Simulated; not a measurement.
# Ir2Sn2Sm, PBE: a self-consistent calculation at fixed positions

Program: an electronic-structure code (development build), plane waves with its own PAW datasets. The cell is a known structure type with other elements put in, then strained and with its atoms displaced. It was generated, and needn't be a real material.

## Input

Lengths are in Å, energies in eV and positions fractional. Keys for the starting density, mixing and convergence are left out.

```yaml
crystal:
  lattice:
    - [0.041145, 4.483151, 0.030005]
    - [4.413135, 0.041145, 0.015376]
    - [2.208958, 2.226668, -5.207135]
  atoms:
    - { symbol: Ir, position: [0.757468, 0.256371, 0.498547] }
    - { symbol: Ir, position: [0.21607, 0.735026, 0.510812] }
    - { symbol: Sn, position: [0.380725, 0.371599, 0.240472] }
    - { symbol: Sn, position: [0.63321, 0.64967, 0.746109] }
    - { symbol: Sm, position: [0.971082, 0.010387, 0.99923] }
kpoints:
  mp_grid: { grid: [4, 5, 4], shift: [0.0, 0.5, 0.0] }
magnetization:
  spin_polarized: true
scf:
  occupations: { method: fermi_dirac }
hamiltonian:
  pseudopotentials: { kind: paw }
  xc: pbe
basis:
  ecutwfc: 420
```

## Result

- Free energy: -44164.9567 eV per cell, -8832.9913 eV per atom (its zero depends on the PAW datasets)
- Energy extrapolated to zero smearing: -44164.8149 eV per cell
- Valence electrons: 78
- k-points at the start of the run: 42
- Spin: collinear
- Total spin moment of the cell: about 5.8 μB

Electrons near each atom are the smooth valence density's integral over a sphere (radii in Å: Ir 1.40, Sn 1.40, Sm 1.40). The spheres may overlap, only waves up to 11 Å⁻¹ are summed, and the values aren't ionic charges. The spin moments are the program's own, from other spheres that don't overlap.

| Atom | Electrons | Spin moment, μB |
|---|---|---|
| Ir 1 | 16.07 | -0.01 |
| Ir 2 | 16.07 | -0.01 |
| Sn 3 | 12.69 | 0.00 |
| Sn 4 | 12.83 | 0.00 |
| Sm 5 | 13.72 | 5.61 |

Long-wave Fourier components of the smooth valence density, as its integral over the cell times exp(-iG·r), in electrons:

| h k l | d, Å | Re | Im |
|---|---|---|---|
| 0 0 1 | 5.229 | -15.2 | 0.92 |
| 1 0 0 | 4.140 | 0.00 | 2.94 |
| 1 0 1 | 4.100 | -6.12 | 1.98 |
| 0 1 0 | 4.075 | -3.61 | 0.09 |
| 0 1 1 | 4.056 | -3.97 | -0.29 |
| 1 1 1 | 3.174 | 5.31 | -1.75 |
| 1 -1 0 | 3.116 | 4.87 | 1.44 |
| 1 0 -1 | 2.770 | 15.4 | 0.17 |
| 0 1 -1 | 2.744 | 21.1 | -1.69 |
| 1 0 2 | 2.734 | 18.8 | 1.95 |
| 1 1 0 | 2.731 | 24.0 | 3.05 |
| 0 1 2 | 2.727 | 17.2 | -0.29 |
| 1 1 2 | 2.696 | 27.3 | 1.86 |
| 1 -1 -1 | 2.682 | 26.5 | 3.34 |

This state isn't known to be the ground state. An open f shell has many self-consistent states, and a run often ends in a higher one.
